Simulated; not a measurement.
# Pd2Cs2Se2, a composed functional: a self-consistent calculation at fixed positions

Program: an electronic-structure code (development build), plane waves with its own PAW datasets. The cell is a known structure type with other elements put in, then strained and with its atoms displaced. It was generated, and needn't be a real material.

## Input

Lengths are in Å, energies in eV and positions fractional. Keys for the starting density, mixing and convergence are left out.

```yaml
crystal:
  lattice:
    - [3.347226, 4.129968, 0.104147]
    - [3.351515, -4.133459, -0.047509]
    - [-0.056321, -0.122752, -6.764249]
  atoms:
    - { symbol: Pd, position: [0.008822, 0.030165, 0.972113] }
    - { symbol: Pd, position: [0.951143, 0.030779, 0.499912] }
    - { symbol: Cs, position: [0.333356, 0.665636, 0.714246] }
    - { symbol: Cs, position: [0.612368, 0.355471, 0.233831] }
    - { symbol: Se, position: [0.792555, 0.206925, 0.74975] }
    - { symbol: Se, position: [0.187278, 0.778219, 0.272343] }
kpoints:
  mp_grid: { grid: [4, 4, 3], shift: [0.5, 0.0, 0.5] }
magnetization:
  spin_polarized: false
scf:
  occupations: { method: fermi_dirac }
  lower_state_search: "off"
hamiltonian:
  pseudopotentials: { kind: paw }
  xc: { exchange: rpbe, correlation: lyp }
basis:
  ecutwfc: 420
```

## Result

- Free energy: -36259.0861 eV per cell, -6043.1810 eV per atom (its zero depends on the PAW datasets)
- Energy extrapolated to zero smearing: -36258.9880 eV per cell
- Valence electrons: 86
- k-points at the start of the run: 24
- Spin: not polarised

Electrons near each atom are the smooth valence density's integral over a sphere (radii in Å: Pd 1.40, Cs 1.40, Se 1.40). The spheres may overlap, only waves up to 11 Å⁻¹ are summed, and the values aren't ionic charges.

| Atom | Electrons |
|---|---|
| Pd 1 | 17.35 |
| Pd 2 | 17.34 |
| Cs 3 | 6.74 |
| Cs 4 | 6.73 |
| Se 5 | 15.51 |
| Se 6 | 15.04 |

Long-wave Fourier components of the smooth valence density, as its integral over the cell times exp(-iG·r), in electrons:

| h k l | d, Å | Re | Im |
|---|---|---|---|
| 0 0 1 | 6.760 | -3.19 | 2.80 |
| 0 1 0 | 5.206 | 29.8 | -5.07 |
| 1 0 0 | 5.199 | 31.6 | 3.01 |
| 1 0 -1 | 4.195 | 16.8 | -4.44 |
| 0 1 1 | 4.145 | 17.3 | 1.21 |
| 1 -1 0 | 4.130 | 1.85 | 7.69 |
| 0 1 -1 | 4.105 | -17.9 | -7.18 |
| 1 0 1 | 4.051 | -16.9 | 0.10 |
| 1 -1 -1 | 3.583 | 23.6 | -5.18 |
| 1 -1 1 | 3.468 | -16.7 | -4.41 |
| 0 0 2 | 3.380 | -5.40 | 5.25 |
| 1 1 0 | 3.349 | 55.0 | 1.68 |
| 1 1 -1 | 3.021 | -5.71 | -6.77 |
| 1 1 1 | 2.981 | 1.03 | -1.98 |

This state isn't known to be the ground state.
